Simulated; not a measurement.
# BiCm, PBE +U with spin-orbit coupling: a self-consistent calculation at fixed positions

Program: an electronic-structure code (development build), plane waves with its own PAW datasets. The cell is strained, with displaced atoms. It was generated, and needn't be a real material.

## Input

Lengths are in Å, energies in eV and positions fractional. Keys for the starting density, mixing and convergence are left out.

```yaml
crystal:
  lattice:
    - [-0.017339, 3.168622, 3.162482]
    - [3.225643, -0.008775, 3.153917]
    - [3.200501, 3.134915, 0.016367]
  atoms:
    - { symbol: Bi, position: [0.006643, 0.949328, 0.052009] }
    - { symbol: Cm, position: [0.447539, 0.552717, 0.530339], spin: 7, spin_axis: [-0.00387, 0.70779, 0.70642] }
kpoints:
  mp_grid: { grid: [5, 5, 5], shift: [0.0, 0.0, 0.0] }
magnetization:
  noncollinear: true
  spin_orbit: true
scf:
  occupations: { method: fermi_dirac }
hamiltonian:
  pseudopotentials: { kind: paw_fr }
  xc: pbe
  hubbard:
    projectors: all-electron-ortho-atomic
    sites: [{ species: Cm, l: f, u_eff: 6.88 }]
basis:
  ecutwfc: 420
```

## Result

- Free energy: -28745.8160 eV per cell, -14372.9080 eV per atom (its zero depends on the PAW datasets)
- Energy extrapolated to zero smearing: -28745.8115 eV per cell
- Valence electrons: 33
- k-points at the start of the run: 125
- Spin: spinor wavefunctions
- Total spin moment of the cell: about (0.4, 3.7, 5.6) μB

Electrons near each atom are the smooth valence density's integral over a sphere (radii in Å: Bi 1.40, Cm 1.40). The spheres may overlap, only waves up to 11 Å⁻¹ are summed, and the values aren't ionic charges. The spin moments are the program's own, under a smooth weight round each atom that overlaps its neighbours', so an atom can show some of a neighbour's spin and they needn't add up to the total.

| Atom | Electrons | Spin moment (x, y, z), μB |
|---|---|---|
| Bi 1 | 13.18 | 0.00, -0.02, -0.03 |
| Cm 2 | 15.31 | 0.33, 3.30, 5.01 |

Eigenvalues of the Hubbard occupation matrices (spin and orbital together):

- Cm 2 5f: 0.00 0.00 0.00 0.01 0.01 0.01 0.01 1.00 1.00 1.00 1.00 1.00 1.00 1.00

Long-wave Fourier components of the smooth valence density, as its integral over the cell times exp(-iG·r), in electrons:

| h k l | d, Å | Re | Im |
|---|---|---|---|
| 1 0 0 | 3.690 | -1.10 | -4.11 |
| 0 1 0 | 3.676 | -1.57 | 6.76 |
| 1 1 1 | 3.663 | -1.51 | 1.69 |
| 0 0 1 | 3.638 | -2.00 | -0.94 |
| 0 1 1 | 3.221 | 17.4 | -5.13 |
| 1 0 1 | 3.156 | 17.7 | -1.64 |
| 1 1 0 | 3.150 | 18.0 | 2.27 |
| 1 -1 0 | 2.270 | 10.4 | 2.25 |
| 1 2 1 | 2.255 | 11.0 | -1.94 |
| 1 0 -1 | 2.249 | 10.9 | 4.81 |
| 1 1 2 | 2.240 | 11.0 | -4.41 |
| 2 1 1 | 2.238 | 11.8 | 0.42 |
| 0 1 -1 | 2.221 | 10.6 | 2.21 |
| 1 -1 -1 | 1.942 | 0.59 | -4.06 |

This state isn't known to be the ground state. An open f shell has many self-consistent states, and a run often ends in a higher one.
